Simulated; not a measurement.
# In2Br6, r2SCAN: a self-consistent calculation at fixed positions

Program: an electronic-structure code (development build), plane waves with its own PAW datasets. The cell is a known structure type with other elements put in, at an estimated volume. It was generated, and needn't be a real material.

## Input

Lengths are in Å, energies in eV and positions fractional. Keys for the starting density, mixing and convergence are left out.

```yaml
crystal:
  lattice:
    - [3.387031, 5.855213, 0.0]
    - [3.387031, -5.855213, 0.0]
    - [2.219009, 0.0, -6.262465]
  atoms:
    - { symbol: In, position: [0.16643, 0.83357, 0.5] }
    - { symbol: In, position: [0.83357, 0.16643, 0.5] }
    - { symbol: Br, position: [0.57835, 0.93139, 0.2605] }
    - { symbol: Br, position: [0.06861, 0.42165, 0.7395] }
    - { symbol: Br, position: [0.42165, 0.06861, 0.7395] }
    - { symbol: Br, position: [0.93139, 0.57835, 0.2605] }
    - { symbol: Br, position: [0.77688, 0.77688, 0.74341] }
    - { symbol: Br, position: [0.22312, 0.22312, 0.25659] }
kpoints:
  mp_grid: { grid: [3, 3, 3], shift: [0.0, 0.0, 0.0] }
magnetization:
  spin_polarized: false
scf:
  occupations: { method: fermi_dirac }
  lower_state_search: "off"
hamiltonian:
  pseudopotentials: { kind: paw }
  xc: r2scan
total_charge: 2
basis:
  ecutwfc: 500
```

## Result

- Free energy: -27993.2704 eV per cell, -3499.1588 eV per atom (its zero depends on the PAW datasets)
- Energy extrapolated to zero smearing: -27993.0621 eV per cell
- Valence electrons: 66
- k-points at the start of the run: 10
- Spin: not polarised

Electrons near each atom are the smooth valence density's integral over a sphere (radii in Å: In 1.40, Br 1.40). The spheres may overlap, only waves up to 11 Å⁻¹ are summed, and the values aren't ionic charges.

| Atom | Electrons |
|---|---|
| In 1 | 11.28 |
| In 2 | 11.28 |
| Br 3 | 5.92 |
| Br 4 | 5.92 |
| Br 5 | 5.92 |
| Br 6 | 5.92 |
| Br 7 | 5.92 |
| Br 8 | 5.92 |

Long-wave Fourier components of the smooth valence density, as its integral over the cell times exp(-iG·r), in electrons:

| h k l | d, Å | Re | Im |
|---|---|---|---|
| 0 0 1 | 6.263 | -23.9 | 0.00 |
| 1 -1 0 | 5.855 | -12.9 | 0.00 |
| 0 1 0 | 5.606 | 12.7 | 0.00 |
| 1 0 0 | 5.606 | 12.7 | 0.00 |
| 0 1 1 | 4.962 | -11.1 | 0.00 |
| 1 0 1 | 4.962 | -11.1 | 0.00 |
| 1 -1 1 | 4.277 | 9.70 | 0.00 |
| 1 -1 -1 | 4.277 | 9.70 | 0.00 |
| 0 1 -1 | 3.675 | -8.00 | 0.00 |
| 1 0 -1 | 3.675 | -8.00 | 0.00 |
| 1 -2 0 | 3.330 | -15.4 | 0.00 |
| 2 -1 0 | 3.330 | -15.4 | 0.00 |
| 1 1 1 | 3.330 | -16.4 | 0.00 |
| 1 1 0 | 3.192 | -2.51 | 0.00 |

This state isn't known to be the ground state.
